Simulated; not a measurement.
# Cu2O6H4C2, PBE: a self-consistent calculation at fixed positions

Program: an electronic-structure code (development build), plane waves with its own PAW datasets. The cell is a crystal's, with a point defect. It was generated, and needn't be a real material.

## Input

Lengths are in Å, energies in eV and positions fractional. Keys for the starting density, mixing and convergence are left out.

```yaml
crystal:
  lattice:
    - [3.248287, 0.154649, -0.005857]
    - [0.281947, 6.194915, 0.234643]
    - [-1.491006, 0.209862, 6.930279]
  atoms:
    - { symbol: Cu, position: [0.512411, 0.503494, 0.506928] }
    - { symbol: Cu, position: [0.500173, 0.998225, 0.501671] }
    - { symbol: O, position: [0.092935, 0.744908, 0.443044] }
    - { symbol: O, position: [0.896299, 0.252641, 0.558856] }
    - { symbol: O, position: [0.407275, 0.443112, 0.230629] }
    - { symbol: O, position: [0.559963, 0.941566, 0.767318] }
    - { symbol: O, position: [0.580272, 0.556267, 0.771839] }
    - { symbol: O, position: [0.427519, 0.056577, 0.232983] }
    - { symbol: H, position: [0.413556, 0.25378, 0.152986] }
    - { symbol: C, position: [0.590389, 0.749908, 0.849626] }
    - { symbol: H, position: [0.385502, 0.253337, 0.999769] }
    - { symbol: C, position: [0.605804, 0.750144, 0.00014] }
    - { symbol: H, position: [0.056101, 0.74732, 0.320456] }
    - { symbol: H, position: [0.951683, 0.250224, 0.68754] }
kpoints:
  mp_grid: { grid: [6, 3, 3], shift: [0.5, 0.5, 0.5] }
magnetization:
  spin_polarized: false
scf:
  occupations: { method: fermi_dirac }
  lower_state_search: "off"
hamiltonian:
  pseudopotentials: { kind: paw }
  xc: pbe
basis:
  ecutwfc: 420
```

## Result

- Free energy: -17198.5111 eV per cell, -1228.4651 eV per atom (its zero depends on the PAW datasets)
- Energy extrapolated to zero smearing: -17198.3811 eV per cell
- Valence electrons: 86
- k-points at the start of the run: 27
- Spin: not polarised

Electrons near each atom are the smooth valence density's integral over a sphere (radii in Å: Cu 1.40, O 0.95, H 0.66, C 1.06). The spheres may overlap, only waves up to 11 Å⁻¹ are summed, and the values aren't ionic charges.

| Atom | Electrons |
|---|---|
| Cu 1 | 19.22 |
| Cu 2 | 18.84 |
| O 3 | 5.91 |
| O 4 | 5.88 |
| O 5 | 5.40 |
| O 6 | 5.92 |
| O 7 | 5.81 |
| O 8 | 5.43 |
| H 9 | 0.71 |
| C 10 | 6.21 |
| H 11 | 0.49 |
| C 12 | 4.45 |
| H 13 | 1.41 |
| H 14 | 1.29 |

Long-wave Fourier components of the smooth valence density, as its integral over the cell times exp(-iG·r), in electrons:

| h k l | d, Å | Re | Im |
|---|---|---|---|
| 0 0 1 | 6.912 | -37.2 | 2.96 |
| 0 1 0 | 6.160 | -0.35 | 5.79 |
| 0 1 1 | 4.789 | -5.38 | 2.72 |
| 0 1 -1 | 4.429 | 5.19 | 3.67 |
| 0 0 2 | 3.456 | 20.6 | 0.11 |
| 1 0 0 | 3.161 | -41.5 | 2.91 |
| 1 0 -1 | 3.144 | 28.0 | 2.67 |
| 0 1 2 | 3.120 | -11.1 | 2.72 |
| 0 2 0 | 3.080 | 26.8 | -0.32 |
| 1 1 0 | 2.943 | -1.25 | -4.27 |
| 0 1 -2 | 2.918 | 10.3 | 1.08 |
| 0 2 1 | 2.899 | -22.8 | -0.01 |
| 1 1 -1 | 2.885 | -18.6 | -0.98 |
| 0 2 -1 | 2.735 | -21.7 | 0.84 |

This state isn't known to be the ground state.
